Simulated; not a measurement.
# O8Co2Pr2, r2SCAN: a self-consistent calculation at fixed positions

Program: an electronic-structure code (development build), plane waves with its own PAW datasets. The cell is a known structure type with other elements put in, at an estimated volume. It was generated, and needn't be a real material.

## Input

Lengths are in Å, energies in eV and positions fractional. Keys for the starting density, mixing and convergence are left out.

```yaml
crystal:
  lattice:
    - [-3.58671663, 3.58671663, 3.16093581]
    - [3.58671663, -3.58671663, 3.16093581]
    - [3.58671663, 3.58671663, -3.16093581]
  atoms:
    - { symbol: O, position: [0.506, 0.321, 0.185] }
    - { symbol: O, position: [0.071, 0.386, 0.315] }
    - { symbol: O, position: [0.136, 0.321, 0.815] }
    - { symbol: O, position: [0.071, 0.756, 0.685] }
    - { symbol: O, position: [0.244, 0.929, 0.315] }
    - { symbol: O, position: [0.679, 0.494, 0.815] }
    - { symbol: O, position: [0.614, 0.929, 0.685] }
    - { symbol: O, position: [0.679, 0.864, 0.185] }
    - { symbol: Co, position: [0.5, 0.5, 0.0] }
    - { symbol: Co, position: [0.25, 0.75, 0.5] }
    - { symbol: Pr, position: [0.0, 0.0, 0.0] }
    - { symbol: Pr, position: [0.75, 0.25, 0.5] }
kpoints:
  mp_grid: { grid: [4, 4, 4], shift: [0.0, 0.0, 0.0] }
magnetization:
  spin_polarized: false
scf:
  occupations: { method: cold, width: 0.0123 }
  lower_state_search: standard
hamiltonian:
  pseudopotentials: { kind: paw }
  xc: r2scan
basis:
  ecutwfc: 500
```

## Result

- Free energy: -28710.5097 eV per cell, -2392.5425 eV per atom (its zero depends on the PAW datasets)
- Energy extrapolated to zero smearing: -28710.5095 eV per cell
- Valence electrons: 108
- k-points at the start of the run: 13
- Spin: not polarised

Electrons near each atom are the smooth valence density's integral over a sphere (radii in Å: O 0.95, Co 1.39, Pr 1.40). The spheres may overlap, only waves up to 11 Å⁻¹ are summed, and the values aren't ionic charges.

| Atom | Electrons |
|---|---|
| O 1 | 5.68 |
| O 2 | 5.68 |
| O 3 | 5.68 |
| O 4 | 5.68 |
| O 5 | 5.68 |
| O 6 | 5.68 |
| O 7 | 5.68 |
| O 8 | 5.68 |
| Co 9 | 18.48 |
| Co 10 | 18.48 |
| Pr 11 | 10.40 |
| Pr 12 | 10.40 |

Long-wave Fourier components of the smooth valence density, as its integral over the cell times exp(-iG·r), in electrons:

| h k l | d, Å | Re | Im |
|---|---|---|---|
| 1 0 -1 | 4.743 | -6.49 | 6.49 |
| 0 1 0 | 4.743 | -6.49 | 6.49 |
| 0 1 -1 | 4.743 | -6.49 | -6.49 |
| 1 0 0 | 4.743 | -6.49 | -6.49 |
| 1 -1 1 | 3.587 | 46.4 | 0.00 |
| 1 -1 -1 | 3.587 | 46.4 | 0.00 |
| 0 1 1 | 2.861 | -14.3 | -14.3 |
| 0 1 -2 | 2.861 | -14.3 | 14.3 |
| 1 0 1 | 2.861 | -14.3 | 14.3 |
| 1 0 -2 | 2.861 | -14.3 | -14.3 |
| 1 -2 0 | 2.861 | -14.3 | 14.3 |
| 1 -2 1 | 2.861 | -14.3 | -14.3 |
| 2 -1 0 | 2.861 | -14.3 | 14.3 |
| 2 -1 -1 | 2.861 | -14.3 | -14.3 |

This state isn't known to be the ground state.
